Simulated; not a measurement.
# Zn2W2O8, r2SCAN: a self-consistent calculation at fixed positions

Program: an electronic-structure code (development build), plane waves with its own PAW datasets. The cell is strained, with displaced atoms. It was generated, and needn't be a real material.

## Input

Lengths are in Å, energies in eV and positions fractional. Keys for the starting density, mixing and convergence are left out.

```yaml
crystal:
  lattice:
    - [4.69829122, -0.08487611, -0.04286169]
    - [-0.10345502, 5.88950672, 0.04104675]
    - [-0.09944577, 0.03633557, 5.03763315]
  atoms:
    - { symbol: Zn, position: [0.5051919, 0.69666829, 0.25086596] }
    - { symbol: Zn, position: [0.50132358, 0.31112861, 0.75309317] }
    - { symbol: W, position: [0.99681552, 0.18202704, 0.24813666] }
    - { symbol: W, position: [0.99458555, 0.82030708, 0.76420539] }
    - { symbol: O, position: [0.24394183, 0.35581979, 0.38573426] }
    - { symbol: O, position: [0.75439377, 0.35756068, 0.11859712] }
    - { symbol: O, position: [0.75379045, 0.6457428, 0.6111222] }
    - { symbol: O, position: [0.24855814, 0.63861881, 0.89025738] }
    - { symbol: O, position: [0.19913117, 0.88931698, 0.47641725] }
    - { symbol: O, position: [0.80053187, 0.89545221, 0.02588376] }
    - { symbol: O, position: [0.80193742, 0.09952907, 0.52095077] }
    - { symbol: O, position: [0.20572452, 0.10791772, 0.9658499] }
kpoints:
  mp_grid: { grid: [4, 3, 4], shift: [0.0, 0.0, 0.0] }
magnetization:
  spin_polarized: false
scf:
  occupations: { method: fermi_dirac }
  lower_state_search: "off"
hamiltonian:
  pseudopotentials: { kind: paw }
  xc: r2scan
basis:
  ecutwfc: 500
```

## Result

- Free energy: -31995.6820 eV per cell, -2666.3068 eV per atom (its zero depends on the PAW datasets)
- Energy extrapolated to zero smearing: -31995.6820 eV per cell
- Valence electrons: 100
- k-points at the start of the run: 26
- Spin: not polarised

Electrons near each atom are the smooth valence density's integral over a sphere (radii in Å: Zn 1.40, W 1.40, O 0.95). The spheres may overlap, only waves up to 11 Å⁻¹ are summed, and the values aren't ionic charges.

| Atom | Electrons |
|---|---|
| Zn 1 | 10.94 |
| Zn 2 | 10.91 |
| W 3 | 14.97 |
| W 4 | 14.88 |
| O 5 | 5.94 |
| O 6 | 5.92 |
| O 7 | 5.93 |
| O 8 | 5.85 |
| O 9 | 5.87 |
| O 10 | 6.01 |
| O 11 | 5.93 |
| O 12 | 5.89 |

Long-wave Fourier components of the smooth valence density, as its integral over the cell times exp(-iG·r), in electrons:

| h k l | d, Å | Re | Im |
|---|---|---|---|
| 0 1 0 | 5.886 | 5.78 | 0.29 |
| 0 0 1 | 5.036 | 1.01 | -0.16 |
| 1 0 0 | 4.694 | 7.48 | 0.78 |
| 0 1 1 | 3.853 | -7.04 | 0.03 |
| 0 1 -1 | 3.801 | 7.06 | 0.08 |
| 1 -1 0 | 3.735 | 18.8 | 0.57 |
| 1 1 0 | 3.609 | 17.3 | 0.20 |
| 1 0 -1 | 3.484 | -0.31 | -0.10 |
| 1 0 1 | 3.386 | 0.96 | -0.37 |
| 1 -1 -1 | 3.046 | -28.5 | -1.65 |
| 1 -1 1 | 2.956 | 28.0 | 0.33 |
| 1 1 -1 | 2.952 | 28.1 | 0.64 |
| 0 2 0 | 2.943 | -21.3 | 0.82 |
| 1 1 1 | 2.915 | -27.2 | 0.87 |

This state isn't known to be the ground state.
